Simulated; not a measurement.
# Bi4Tb2Re2, PBE: a self-consistent calculation at fixed positions

Program: an electronic-structure code (development build), plane waves with its own PAW datasets. The cell is a known structure type with other elements put in, then strained and with its atoms displaced. It was generated, and needn't be a real material.

## Input

Lengths are in Å, energies in eV and positions fractional. Keys for the starting density, mixing and convergence are left out.

```yaml
crystal:
  lattice:
    - [4.60972, -0.089272, -0.001067]
    - [-0.089272, 4.582985, -0.035559]
    - [-0.002261, -0.075364, 10.044205]
  atoms:
    - { symbol: Bi, position: [0.271939, 0.24352, 0.804476] }
    - { symbol: Bi, position: [0.752912, 0.76654, 0.192066] }
    - { symbol: Tb, position: [0.761782, 0.755362, 0.762793] }
    - { symbol: Tb, position: [0.268828, 0.243781, 0.245659] }
    - { symbol: Bi, position: [0.753877, 0.23922, 0.506221] }
    - { symbol: Bi, position: [0.250176, 0.742787, 0.496899] }
    - { symbol: Re, position: [0.76461, 0.245884, 0.996068] }
    - { symbol: Re, position: [0.253147, 0.7356, 0.00371] }
kpoints:
  mp_grid: { grid: [4, 4, 2], shift: [0.5, 0.0, 0.5] }
magnetization:
  spin_polarized: false
scf:
  occupations: { method: fermi_dirac }
  lower_state_search: "off"
hamiltonian:
  pseudopotentials: { kind: paw }
  xc: pbe
basis:
  ecutwfc: 420
```

## Result

- Free energy: -91199.2758 eV per cell, -11399.9095 eV per atom (its zero depends on the PAW datasets)
- Energy extrapolated to zero smearing: -91198.4158 eV per cell
- Valence electrons: 128
- k-points at the start of the run: 16
- Spin: not polarised

Electrons near each atom are the smooth valence density's integral over a sphere (radii in Å: Bi 1.40, Tb 1.40, Re 1.40). The spheres may overlap, only waves up to 11 Å⁻¹ are summed, and the values aren't ionic charges.

| Atom | Electrons |
|---|---|
| Bi 1 | 12.91 |
| Bi 2 | 12.92 |
| Tb 3 | 16.86 |
| Tb 4 | 16.85 |
| Bi 5 | 12.86 |
| Bi 6 | 12.86 |
| Re 7 | 13.25 |
| Re 8 | 13.25 |

Long-wave Fourier components of the smooth valence density, as its integral over the cell times exp(-iG·r), in electrons:

| h k l | d, Å | Re | Im |
|---|---|---|---|
| 0 0 1 | 10.043 | 11.9 | 0.35 |
| 0 0 2 | 5.022 | -1.24 | 0.84 |
| 1 0 0 | 4.607 | -0.90 | 0.12 |
| 0 1 0 | 4.580 | 2.21 | -0.07 |
| 0 1 -1 | 4.191 | 7.42 | 1.51 |
| 1 0 -1 | 4.189 | 10.1 | -0.28 |
| 1 0 1 | 4.186 | -9.81 | 2.23 |
| 0 1 1 | 4.143 | -8.10 | 0.28 |
| 0 1 -2 | 3.410 | -10.9 | 0.78 |
| 1 0 -2 | 3.396 | -6.57 | 0.83 |
| 1 0 2 | 3.393 | 11.1 | -0.40 |
| 0 1 2 | 3.358 | 6.19 | 0.06 |
| 0 0 3 | 3.348 | -18.7 | 0.38 |
| 1 -1 0 | 3.313 | 6.70 | 0.00 |

This state isn't known to be the ground state.
